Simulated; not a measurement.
# Tb7As7, PBE +U: a self-consistent calculation at fixed positions

Program: an electronic-structure code (development build), plane waves with its own PAW datasets. The cell is a slab in vacuum. It was generated, and needn't be a real material.

## Input

Lengths are in Å, energies in eV and positions fractional. Keys for the starting density, mixing and convergence are left out.

```yaml
crystal:
  lattice:
    - [4.139143, 0.0, 0.0]
    - [-2.06981, 3.58248, 0.0]
    - [0.0, 0.0, 38.98106118]
  atoms:
    - { symbol: Tb, position: [0.77764, 0.224522, 0.26389945], spin: 6.0 }
    - { symbol: Tb, position: [0.417322, 0.591697, 0.35407088], spin: 6.0 }
    - { symbol: Tb, position: [0.072517, 0.894944, 0.43271133], spin: 6.0 }
    - { symbol: Tb, position: [0.733634, 0.214996, 0.5217309], spin: 6.0 }
    - { symbol: Tb, position: [0.400714, 0.607517, 0.60856981], spin: 6.0 }
    - { symbol: Tb, position: [0.080434, 0.927087, 0.69566369], spin: 6.0 }
    - { symbol: Tb, position: [0.719954, 0.230879, 0.78194539], spin: 6.0 }
    - { symbol: As, position: [0.424337, 0.598452, 0.21805461] }
    - { symbol: As, position: [0.098192, 0.911775, 0.30087987] }
    - { symbol: As, position: [0.750102, 0.261208, 0.39112529] }
    - { symbol: As, position: [0.456167, 0.548393, 0.47888693] }
    - { symbol: As, position: [0.137388, 0.943969, 0.56411128] }
    - { symbol: As, position: [0.724993, 0.223642, 0.65154038] }
    - { symbol: As, position: [0.449734, 0.593842, 0.73865655] }
kpoints:
  mp_grid: { grid: [5, 5, 1], shift: [0.0, 0.0, 0.0] }
magnetization:
  spin_polarized: true
scf:
  occupations: { method: cold, width: 0.0134 }
hamiltonian:
  pseudopotentials: { kind: paw }
  xc: pbe
  hubbard:
    sites: [{ species: Tb, l: f, u_eff: 4.58 }]
    projectors: all-electron-ortho-atomic
efield:
  axis: 3
  dipole_correction: true
basis:
  ecutwfc: 420
```

## Result

- Free energy: -103612.6178 eV per cell, -7400.9013 eV per atom (its zero depends on the PAW datasets)
- Energy extrapolated to zero smearing: -103612.6179 eV per cell
- Valence electrons: 238
- k-points at the start of the run: 13
- Spin: collinear

Electrons near each atom are the smooth valence density's integral over a sphere (radii in Å: Tb 1.40, As 1.40). The spheres may overlap, only waves up to 11 Å⁻¹ are summed, and the values aren't ionic charges. The spin moments are the program's own, from other spheres that don't overlap.

| Atom | Electrons | Spin moment, μB |
|---|---|---|
| Tb 1 | 16.77 | 5.99 |
| Tb 2 | 16.70 | 6.01 |
| Tb 3 | 16.69 | 6.00 |
| Tb 4 | 16.72 | 5.98 |
| Tb 5 | 16.69 | 5.99 |
| Tb 6 | 16.69 | 6.02 |
| Tb 7 | 16.60 | 6.23 |
| As 8 | 13.76 | -0.07 |
| As 9 | 14.20 | -0.08 |
| As 10 | 14.39 | -0.06 |
| As 11 | 14.23 | -0.06 |
| As 12 | 14.28 | -0.05 |
| As 13 | 14.25 | -0.05 |
| As 14 | 14.25 | -0.05 |

Long-wave Fourier components of the smooth valence density, as its integral over the cell times exp(-iG·r), in electrons:

| h k l | d, Å | Re | Im |
|---|---|---|---|
| 0 0 1 | 38.981 | -118 | 1.93 |
| 0 0 2 | 19.491 | -38.2 | 2.04 |
| 0 0 3 | 12.994 | 22.0 | -2.50 |
| 0 0 4 | 9.745 | 29.4 | -1.01 |
| 0 0 5 | 7.796 | 5.08 | -0.12 |
| 0 0 6 | 6.497 | -22.5 | -0.45 |
| 0 0 7 | 5.569 | -10.8 | 8.06 |
| 0 0 8 | 4.873 | 12.3 | -8.67 |
| 0 0 9 | 4.331 | 4.19 | -2.54 |
| 0 0 10 | 3.898 | 6.33 | 6.74 |
| 1 -1 0 | 3.584 | -8.15 | 9.87 |
| 1 0 0 | 3.584 | -17.0 | 7.98 |
| 0 1 0 | 3.583 | -0.57 | -5.82 |
| 1 -1 1 | 3.569 | 5.63 | 0.21 |

This state isn't known to be the ground state. An open f shell has many self-consistent states, and a run often ends in a higher one.
